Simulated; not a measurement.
# C6Zr2Al6, PBE: a self-consistent calculation at fixed positions

Program: an electronic-structure code (development build), plane waves with its own PAW datasets. The cell is a known structure type with other elements put in, at an estimated volume. It was generated, and needn't be a real material.

## Input

Lengths are in Å, energies in eV and positions fractional. Keys for the starting density, mixing and convergence are left out.

```yaml
crystal:
  lattice:
    - [3.329951, 0.0, 0.0]
    - [-1.664976, 2.883827, 0.0]
    - [0.0, 0.0, 16.65075]
  atoms:
    - { symbol: C, position: [0.3333, 0.6667, 0.25] }
    - { symbol: C, position: [0.6666, 0.3333, 0.75] }
    - { symbol: C, position: [0.3333, 0.6667, 0.5876] }
    - { symbol: C, position: [0.6666, 0.3333, 0.0876] }
    - { symbol: C, position: [0.3333, 0.6667, 0.9124] }
    - { symbol: C, position: [0.6667, 0.3334, 0.4124] }
    - { symbol: Zr, position: [0.0, 0.0, 0.0] }
    - { symbol: Zr, position: [0.0, 0.0, 0.5] }
    - { symbol: Al, position: [0.3333, 0.6667, 0.1293] }
    - { symbol: Al, position: [0.6666, 0.3333, 0.6293] }
    - { symbol: Al, position: [0.3333, 0.6667, 0.3707] }
    - { symbol: Al, position: [0.6667, 0.3334, 0.8707] }
    - { symbol: Al, position: [0.3333, 0.6667, 0.75] }
    - { symbol: Al, position: [0.6666, 0.3333, 0.25] }
kpoints:
  mp_grid: { grid: [6, 6, 1], shift: [0.0, 0.0, 0.0] }
magnetization:
  spin_polarized: false
scf:
  occupations: { method: fermi_dirac }
  lower_state_search: "off"
hamiltonian:
  pseudopotentials: { kind: paw }
  xc: pbe
basis:
  ecutwfc: 420
```

## Result

- Free energy: -13102.5670 eV per cell, -935.8976 eV per atom (its zero depends on the PAW datasets)
- Energy extrapolated to zero smearing: -13102.5064 eV per cell
- Valence electrons: 66
- k-points at the start of the run: 20
- Spin: not polarised

Electrons near each atom are the smooth valence density's integral over a sphere (radii in Å: C 1.06, Zr 1.40, Al 1.40). The spheres may overlap, only waves up to 11 Å⁻¹ are summed, and the values aren't ionic charges.

| Atom | Electrons |
|---|---|
| C 1 | 4.21 |
| C 2 | 4.21 |
| C 3 | 3.94 |
| C 4 | 3.94 |
| C 5 | 3.94 |
| C 6 | 3.94 |
| Zr 7 | 10.29 |
| Zr 8 | 10.29 |
| Al 9 | 3.00 |
| Al 10 | 2.99 |
| Al 11 | 2.99 |
| Al 12 | 3.00 |
| Al 13 | 3.08 |
| Al 14 | 3.08 |

Long-wave Fourier components of the smooth valence density, as its integral over the cell times exp(-iG·r), in electrons:

| h k l | d, Å | Re | Im |
|---|---|---|---|
| 0 0 2 | 8.325 | 15.4 | 0.00 |
| 0 0 4 | 4.163 | 12.6 | 0.00 |
| 0 1 0 | 2.884 | 2.77 | 0.00 |
| 1 -1 0 | 2.884 | 2.76 | 0.00 |
| 1 0 0 | 2.884 | 2.77 | 0.00 |
| 0 1 1 | 2.841 | 0.28 | 0.00 |
| 0 1 -1 | 2.841 | -0.28 | 0.00 |
| 1 -1 1 | 2.841 | 0.28 | 0.00 |
| 1 -1 -1 | 2.841 | -0.28 | 0.00 |
| 1 0 1 | 2.841 | -0.28 | 0.00 |
| 1 0 -1 | 2.841 | 0.28 | 0.00 |
| 0 0 6 | 2.775 | -3.60 | 0.00 |
| 0 1 2 | 2.725 | 11.2 | 0.00 |
| 0 1 -2 | 2.725 | 11.2 | 0.00 |

This state isn't known to be the ground state.
